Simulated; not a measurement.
# Cd2Sn2Na4S8, r2SCAN: a self-consistent calculation at fixed positions

Program: an electronic-structure code (development build), plane waves with its own PAW datasets. The cell is a slab in vacuum. It was generated, and needn't be a real material.

## Input

Lengths are in Å, energies in eV and positions fractional. Keys for the starting density, mixing and convergence are left out.

```yaml
crystal:
  lattice:
    - [6.760977, 0.0, 0.0]
    - [-3.378631, -5.826866, 0.0]
    - [0.0, 0.0, 27.4025915]
  atoms:
    - { symbol: Cd, position: [0.389527, 0.004802, 0.33359431] }
    - { symbol: Cd, position: [0.102109, 0.392273, 0.53739798] }
    - { symbol: Sn, position: [0.415996, 0.044196, 0.49447817] }
    - { symbol: Sn, position: [0.130663, 0.458331, 0.68981036] }
    - { symbol: Na, position: [0.069086, 0.32569, 0.37716772] }
    - { symbol: Na, position: [0.717979, 0.696269, 0.58717977] }
    - { symbol: Na, position: [0.742327, 0.748431, 0.42423039] }
    - { symbol: Na, position: [0.356212, 0.02848, 0.64743015] }
    - { symbol: S, position: [0.80566, 0.41083, 0.31018964] }
    - { symbol: S, position: [0.450479, 0.700692, 0.50636375] }
    - { symbol: S, position: [0.216683, 0.051551, 0.41225023] }
    - { symbol: S, position: [0.896002, 0.455769, 0.62096436] }
    - { symbol: S, position: [0.547785, 0.783183, 0.35686302] }
    - { symbol: S, position: [0.292726, 0.17227, 0.581625] }
    - { symbol: S, position: [0.849329, 0.398869, 0.47958383] }
    - { symbol: S, position: [0.486581, 0.781368, 0.68313248] }
kpoints:
  mp_grid: { grid: [3, 3, 1], shift: [0.0, 0.0, 0.0] }
magnetization:
  spin_polarized: false
scf:
  occupations: { method: fermi_dirac }
  lower_state_search: "off"
hamiltonian:
  pseudopotentials: { kind: paw }
  xc: r2scan
efield:
  axis: 3
  dipole_correction: true
basis:
  ecutwfc: 500
```

## Result

- Free energy: -41819.8231 eV per cell, -2613.7389 eV per atom (its zero depends on the PAW datasets)
- Energy extrapolated to zero smearing: -41819.6429 eV per cell
- Valence electrons: 152
- k-points at the start of the run: 5
- Spin: not polarised

Electrons near each atom are the smooth valence density's integral over a sphere (radii in Å: Cd 1.40, Sn 1.40, Na 1.40, S 1.32). The spheres may overlap, only waves up to 11 Å⁻¹ are summed, and the values aren't ionic charges.

| Atom | Electrons |
|---|---|
| Cd 1 | 18.65 |
| Cd 2 | 18.79 |
| Sn 3 | 11.97 |
| Sn 4 | 12.22 |
| Na 5 | 8.19 |
| Na 6 | 8.19 |
| Na 7 | 8.36 |
| Na 8 | 8.57 |
| S 9 | 4.95 |
| S 10 | 5.35 |
| S 11 | 5.24 |
| S 12 | 5.26 |
| S 13 | 5.24 |
| S 14 | 5.23 |
| S 15 | 5.24 |
| S 16 | 5.33 |

Long-wave Fourier components of the smooth valence density, as the integral over the cell of the density times exp(-iG·r), in electrons:

| h k l | d, Å | Re | Im |
|---|---|---|---|
| 0 0 1 | 27.403 | -110 | -0.08 |
| 0 0 2 | 13.701 | 26.1 | 0.16 |
| 0 0 3 | 9.134 | 25.2 | 3.27 |
| 0 0 4 | 6.851 | -14.4 | -12.0 |
| 1 0 0 | 5.849 | -7.46 | -28.1 |
| 1 -1 0 | 5.847 | -27.4 | 8.39 |
| 0 1 0 | 5.827 | -0.42 | -9.09 |
| 1 0 1 | 5.720 | 10.1 | 29.8 |
| 1 0 -1 | 5.720 | -3.68 | 6.64 |
| 1 -1 1 | 5.718 | -0.89 | -3.39 |
| 1 -1 -1 | 5.718 | 28.9 | -9.59 |
| 0 1 1 | 5.699 | 0.61 | -13.8 |
| 0 1 -1 | 5.699 | 1.94 | 29.6 |
| 0 0 5 | 5.481 | -21.3 | 20.2 |

This state isn't known to be the ground state.
